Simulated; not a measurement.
# Se4Au2Nb2, PBE: a self-consistent calculation at fixed positions

Program: an electronic-structure code (development build), plane waves with its own PAW datasets. The cell is a known structure type with other elements put in, then strained and with its atoms displaced. It was generated, and needn't be a real material.

## Input

Lengths are in Å, energies in eV and positions fractional. Keys for the starting density, mixing and convergence are left out.

```yaml
crystal:
  lattice:
    - [1.789619, 2.993021, 0.096746]
    - [-1.595209, 2.880778, 0.060308]
    - [0.170148, 0.423408, 16.249006]
  atoms:
    - { symbol: Se, position: [0.990528, 0.983565, 0.156007] }
    - { symbol: Se, position: [0.011019, 0.985424, 0.654893] }
    - { symbol: Se, position: [0.015653, 0.995504, 0.340674] }
    - { symbol: Se, position: [0.985621, 0.984967, 0.847477] }
    - { symbol: Au, position: [0.008411, 0.975835, 0.502309] }
    - { symbol: Au, position: [0.999117, 0.001347, 0.001294] }
    - { symbol: Nb, position: [0.331092, 0.34583, 0.246195] }
    - { symbol: Nb, position: [0.662655, 0.675339, 0.749963] }
kpoints:
  mp_grid: { grid: [6, 6, 2], shift: [0.0, 0.0, 0.0] }
magnetization:
  spin_polarized: false
scf:
  occupations: { method: fermi_dirac }
  lower_state_search: "off"
hamiltonian:
  pseudopotentials: { kind: paw }
  xc: pbe
basis:
  ecutwfc: 420
```

## Result

- Free energy: -57282.8926 eV per cell, -7160.3616 eV per atom (its zero depends on the PAW datasets)
- Energy extrapolated to zero smearing: -57282.8720 eV per cell
- Valence electrons: 128
- k-points at the start of the run: 40
- Spin: not polarised

Electrons near each atom are the smooth valence density's integral over a sphere (radii in Å: Se 1.40, Au 1.40, Nb 1.40). The spheres may overlap, only waves up to 11 Å⁻¹ are summed, and the values aren't ionic charges.

| Atom | Electrons |
|---|---|
| Se 1 | 15.51 |
| Se 2 | 15.41 |
| Se 3 | 15.38 |
| Se 4 | 15.35 |
| Au 5 | 17.73 |
| Au 6 | 17.76 |
| Nb 7 | 11.90 |
| Nb 8 | 11.74 |

Long-wave Fourier components of the smooth valence density, as its integral over the cell times exp(-iG·r), in electrons:

| h k l | d, Å | Re | Im |
|---|---|---|---|
| 0 0 1 | 16.230 | 0.77 | -0.31 |
| 0 0 2 | 8.115 | -10.7 | -1.45 |
| 0 0 3 | 5.410 | -0.43 | 2.33 |
| 0 0 4 | 4.057 | 10.2 | -0.62 |
| 0 0 5 | 3.246 | -1.10 | -0.09 |
| 1 0 0 | 3.013 | 60.0 | -0.90 |
| 1 0 1 | 2.986 | -12.0 | 1.99 |
| 1 0 -1 | 2.940 | 12.3 | 2.87 |
| 1 1 0 | 2.929 | 58.8 | 4.61 |
| 1 1 1 | 2.909 | 10.7 | 0.57 |
| 1 0 2 | 2.866 | 12.7 | -0.72 |
| 1 1 -1 | 2.857 | -10.1 | 2.09 |
| 0 1 0 | 2.847 | 57.4 | 5.34 |
| 0 1 1 | 2.809 | -11.0 | -0.93 |

This state isn't known to be the ground state.
